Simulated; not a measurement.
# Ba2CuBrS2, a composed functional: a self-consistent calculation at fixed positions

Program: an electronic-structure code (development build), plane waves with its own PAW datasets. The cell is a known structure type with other elements put in, then strained and with its atoms displaced. It was generated, and needn't be a real material.

## Input

Lengths are in Å, energies in eV and positions fractional. Keys for the starting density, mixing and convergence are left out.

```yaml
crystal:
  lattice:
    - [4.570876, -0.001191, -0.051404]
    - [-2.286469, 3.862038, 0.051812]
    - [-2.403524, 1.356799, 10.262369]
  atoms:
    - { symbol: Ba, position: [0.735867, 0.248057, 0.245995] }
    - { symbol: Ba, position: [0.276018, 0.747801, 0.7595] }
    - { symbol: Cu, position: [0.536854, 0.527098, 0.504068], spin: 1.0 }
    - { symbol: Br, position: [0.970899, 0.000687, 0.00421] }
    - { symbol: S, position: [0.427564, 0.566494, 0.314012] }
    - { symbol: S, position: [0.54526, 0.421135, 0.684342] }
kpoints:
  mp_grid: { grid: [3, 3, 1], shift: [0, 0, 0] }
magnetization:
  spin_polarized: true
scf:
  occupations: { method: fermi_dirac }
hamiltonian:
  pseudopotentials: { kind: paw }
  xc:
    exchange: hjs_pbesol
    correlation: pbesol
    exx: { coeff: 0.201, omega: 0.182 }
basis:
  ecutwfc: 420
```

## Result

The hybrid ran on the mesh above. Its free energy and density were then corrected to a 5×5×2 mesh, by adding the change that a PBEsol run showed between the two meshes.

- Free energy: -22901.7019 eV per cell, -3816.9503 eV per atom (its zero depends on the PAW datasets)
- Valence electrons: 58
- k-points at the start of the run: 5
- Spin: collinear, with every site's spin moment under 0.01 μB

Electrons near each atom are the smooth valence density's integral over a sphere (radii in Å: Ba 1.40, Cu 1.40, Br 1.40, S 1.32). The spheres may overlap, only waves up to 11 Å⁻¹ are summed, and the values aren't ionic charges.

| Atom | Electrons |
|---|---|
| Ba 1 | 7.51 |
| Ba 2 | 7.51 |
| Cu 3 | 19.49 |
| Br 4 | 6.06 |
| S 5 | 5.88 |
| S 6 | 6.06 |

Long-wave Fourier components of the smooth valence density, as its integral over the cell times exp(-iG·r), in electrons:

| h k l | d, Å | Re | Im |
|---|---|---|---|
| 0 0 1 | 10.225 | -15.7 | 0.25 |
| 0 0 2 | 5.113 | 2.81 | -0.77 |
| 1 -1 -1 | 3.915 | -18.4 | 1.15 |
| 1 0 0 | 3.894 | -19.9 | 3.89 |
| 0 1 0 | 3.825 | -18.4 | 2.42 |
| 1 0 -1 | 3.821 | 15.1 | -1.77 |
| 1 -1 0 | 3.786 | 15.3 | 0.52 |
| 0 1 1 | 3.756 | 15.6 | -2.93 |
| 1 -1 -2 | 3.538 | 28.7 | 0.63 |
| 1 0 1 | 3.481 | 27.5 | -3.78 |
| 0 1 -1 | 3.430 | 27.0 | -1.87 |
| 0 0 3 | 3.408 | -6.51 | 1.07 |
| 1 0 -2 | 3.330 | -8.88 | 3.70 |
| 0 1 2 | 3.288 | -10.2 | 3.23 |

This state isn't known to be the ground state.
